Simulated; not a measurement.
# Os2TbB2, r2SCAN: a self-consistent calculation at fixed positions

Program: an electronic-structure code (development build), plane waves with its own PAW datasets. The cell is a known structure type with other elements put in, then strained and with its atoms displaced. It was generated, and needn't be a real material.

## Input

Lengths are in Å, energies in eV and positions fractional. Keys for the starting density, mixing and convergence are left out.

```yaml
crystal:
  lattice:
    - [-0.000908, 3.508932, 0.000238]
    - [3.506137, -0.000908, -0.002207]
    - [1.755543, 1.753696, -4.669653]
  atoms:
    - { symbol: Os, position: [0.769757, 0.23118, 0.494486] }
    - { symbol: Os, position: [0.239124, 0.744603, 0.508334] }
    - { symbol: Tb, position: [0.984646, 0.019866, 0.988246] }
    - { symbol: B, position: [0.382591, 0.350525, 0.247508] }
    - { symbol: B, position: [0.588438, 0.597393, 0.765705] }
kpoints:
  mp_grid: { grid: [6, 6, 4], shift: [0.5, 0.5, 0.5] }
magnetization:
  spin_polarized: false
scf:
  occupations: { method: fermi_dirac }
hamiltonian:
  pseudopotentials: { kind: paw }
  xc: r2scan
basis:
  ecutwfc: 500
```

## Result

- Free energy: -33059.1853 eV per cell, -6611.8371 eV per atom (its zero depends on the PAW datasets)
- Energy extrapolated to zero smearing: -33059.1252 eV per cell
- Valence electrons: 57
- k-points at the start of the run: 72
- Spin: not polarised

Electrons near each atom are the smooth valence density's integral over a sphere (radii in Å: Os 1.40, Tb 1.40, B 1.15). The spheres may overlap, only waves up to 11 Å⁻¹ are summed, and the values aren't ionic charges.

| Atom | Electrons |
|---|---|
| Os 1 | 15.98 |
| Os 2 | 15.99 |
| Tb 3 | 17.25 |
| B 4 | 3.44 |
| B 5 | 3.38 |

Long-wave Fourier components of the smooth valence density, as its integral over the cell times exp(-iG·r), in electrons:

| h k l | d, Å | Re | Im |
|---|---|---|---|
| 0 0 1 | 4.669 | -9.74 | 1.33 |
| 1 0 0 | 3.285 | 11.7 | 0.91 |
| 1 0 1 | 3.284 | 9.14 | 2.05 |
| 0 1 1 | 3.284 | 8.33 | -1.06 |
| 0 1 0 | 3.281 | 10.9 | -1.89 |
| 1 -1 0 | 2.481 | -2.77 | 3.52 |
| 1 1 1 | 2.480 | -2.80 | 0.34 |
| 0 0 2 | 2.334 | 20.5 | 1.26 |
| 0 1 2 | 2.329 | 12.0 | 0.40 |
| 1 0 -1 | 2.329 | 8.24 | 0.38 |
| 1 0 2 | 2.328 | 10.3 | 2.21 |
| 0 1 -1 | 2.326 | 10.1 | -1.56 |
| 1 -1 -1 | 2.192 | 20.5 | 0.11 |
| 1 1 2 | 2.191 | 20.4 | 1.35 |

This state isn't known to be the ground state.
